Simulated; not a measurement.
# S2NiFe, PBE: a self-consistent calculation at fixed positions

Program: an electronic-structure code (development build), plane waves with its own PAW datasets. The cell is a known structure type with other elements put in, at an estimated volume. It was generated, and needn't be a real material.

## Input

Lengths are in Å, energies in eV and positions fractional. Keys for the starting density, mixing and convergence are left out.

```yaml
crystal:
  lattice:
    - [1.72308202, 2.98446502, 0.0]
    - [-1.72308202, 2.98446502, 0.0]
    - [0.0, -1.98964033, 6.16456628]
  atoms:
    - { symbol: S, position: [0.735, 0.735, 0.205] }
    - { symbol: S, position: [0.2579, 0.2579, 0.7737] }
    - { symbol: Ni, position: [0.8517, 0.8517, 0.5551], spin: 2, spin_axis: [1.0, 0.0, 0.0] }
    - { symbol: Fe, position: [0.0, 0.0, 0.0], spin: 4, spin_axis: [1.0, 0.0, 0.0] }
kpoints:
  mp_grid: { grid: [6, 6, 3], shift: [0.5, 0.5, 0.0] }
magnetization:
  noncollinear: true
  spin_orbit: false
  spin_spiral: { q: [0.0, 0.0, 0.5] }
scf:
  occupations: { method: fermi_dirac, width: 0.1406 }
hamiltonian:
  pseudopotentials: { kind: paw }
  xc: pbe
basis:
  ecutwfc: 420
```

## Result

- Free energy: -12125.4239 eV per cell, -3031.3560 eV per atom (its zero depends on the PAW datasets)
- Energy extrapolated to zero smearing: -12125.2774 eV per cell
- Valence electrons: 46
- k-points at the start of the run: 33
- Spin: spinor wavefunctions

Electrons near each atom are the smooth valence density's integral over a sphere (radii in Å: S 1.32, Ni 1.38, Fe 1.40). The spheres may overlap, only waves up to 11 Å⁻¹ are summed, and the values aren't ionic charges. The spin moments are the program's own, under a smooth weight round each atom that overlaps its neighbours', so an atom can show some of a neighbour's spin and they needn't add up to the total. Each is in the spiral's frame at its atom.

| Atom | Electrons | Spin moment (x, y, z), μB |
|---|---|---|
| S 1 | 5.47 | 0.02, -0.01, 0.00 |
| S 2 | 5.46 | 0.04, 0.03, 0.00 |
| Ni 3 | 17.60 | 0.05, 0.21, 0.00 |
| Fe 4 | 15.73 | 1.84, -0.12, 0.00 |

Long-wave Fourier components of the smooth valence density, as its integral over the cell times exp(-iG·r), in electrons:

| h k l | d, Å | Re | Im |
|---|---|---|---|
| 0 0 1 | 6.165 | 0.97 | 5.75 |
| 0 0 2 | 3.082 | 17.3 | -9.44 |
| 1 0 0 | 2.946 | 18.9 | 10.8 |
| 0 1 0 | 2.946 | 18.9 | 10.8 |
| 1 1 -1 | 2.946 | 18.9 | -10.8 |
| 1 0 -1 | 2.840 | 2.60 | -12.4 |
| 0 1 -1 | 2.840 | 2.60 | -12.4 |
| 1 1 0 | 2.840 | 2.60 | 12.4 |
| 1 0 1 | 2.507 | 3.23 | -6.52 |
| 1 1 -2 | 2.507 | 3.23 | 6.52 |
| 0 1 1 | 2.507 | 3.23 | -6.52 |
| 1 0 -2 | 2.323 | 7.94 | 11.8 |
| 0 1 -2 | 2.323 | 7.94 | 11.8 |
| 1 1 1 | 2.323 | 7.94 | -11.8 |

This state isn't known to be the ground state.
